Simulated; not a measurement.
# PrSi2Cu2, PBEsol: a self-consistent calculation at fixed positions

Program: an electronic-structure code (development build), plane waves with its own PAW datasets. The cell is a known structure type with other elements put in, then strained and with its atoms displaced. It was generated, and needn't be a real material.

## Input

Lengths are in Å, energies in eV and positions fractional. Keys for the starting density, mixing and convergence are left out.

```yaml
crystal:
  lattice:
    - [-0.014189, 4.035276, -0.019854]
    - [4.040723, -0.014189, -0.012158]
    - [2.027663, 2.034052, -4.780881]
  atoms:
    - { symbol: Pr, position: [0.011262, 0.019117, 0.977853] }
    - { symbol: Si, position: [0.398601, 0.410895, 0.206748] }
    - { symbol: Si, position: [0.625365, 0.579474, 0.78074] }
    - { symbol: Cu, position: [0.728134, 0.200706, 0.556924] }
    - { symbol: Cu, position: [0.234745, 0.723111, 0.533282] }
kpoints:
  mp_grid: { grid: [5, 5, 4], shift: [0.5, 0.5, 0.0] }
magnetization:
  spin_polarized: false
scf:
  occupations: { method: cold, width: 0.2242 }
  lower_state_search: "off"
hamiltonian:
  pseudopotentials: { kind: paw }
  xc: pbesol
basis:
  ecutwfc: 420
```

## Result

- Free energy: -21263.4666 eV per cell, -4252.6933 eV per atom (its zero depends on the PAW datasets)
- Energy extrapolated to zero smearing: -21263.4227 eV per cell
- Valence electrons: 59
- k-points at the start of the run: 51
- Spin: not polarised

Electrons near each atom are the smooth valence density's integral over a sphere (radii in Å: Pr 1.40, Si 1.40, Cu 1.40). The spheres may overlap, only waves up to 11 Å⁻¹ are summed, and the values aren't ionic charges.

| Atom | Electrons |
|---|---|
| Pr 1 | 10.53 |
| Si 2 | 3.74 |
| Si 3 | 4.10 |
| Cu 4 | 18.82 |
| Cu 5 | 18.79 |

Long-wave Fourier components of the smooth valence density, as the integral over the cell of the density times exp(-iG·r), in electrons:

| h k l | d, Å | Re | Im |
|---|---|---|---|
| 0 0 1 | 4.765 | -22.3 | 10.8 |
| 1 0 1 | 3.729 | 2.68 | 0.90 |
| 0 1 1 | 3.728 | 4.94 | -0.06 |
| 0 1 0 | 3.712 | 6.29 | -0.45 |
| 1 0 0 | 3.703 | 3.88 | -0.38 |
| 1 -1 0 | 2.865 | -21.3 | 3.54 |
| 1 1 1 | 2.845 | -21.4 | -2.35 |
| 1 0 2 | 2.508 | 7.42 | -0.64 |
| 0 1 2 | 2.505 | 2.62 | 1.38 |
| 0 1 -1 | 2.490 | 0.83 | -2.94 |
| 1 0 -1 | 2.484 | 6.66 | 0.09 |
| 1 -1 1 | 2.458 | 28.2 | -9.57 |
| 1 1 2 | 2.455 | 29.6 | -5.11 |
| 1 -1 -1 | 2.453 | 29.8 | 3.82 |

This state isn't known to be the ground state. Spin polarisation was switched off, and a magnetic state may lie much lower.
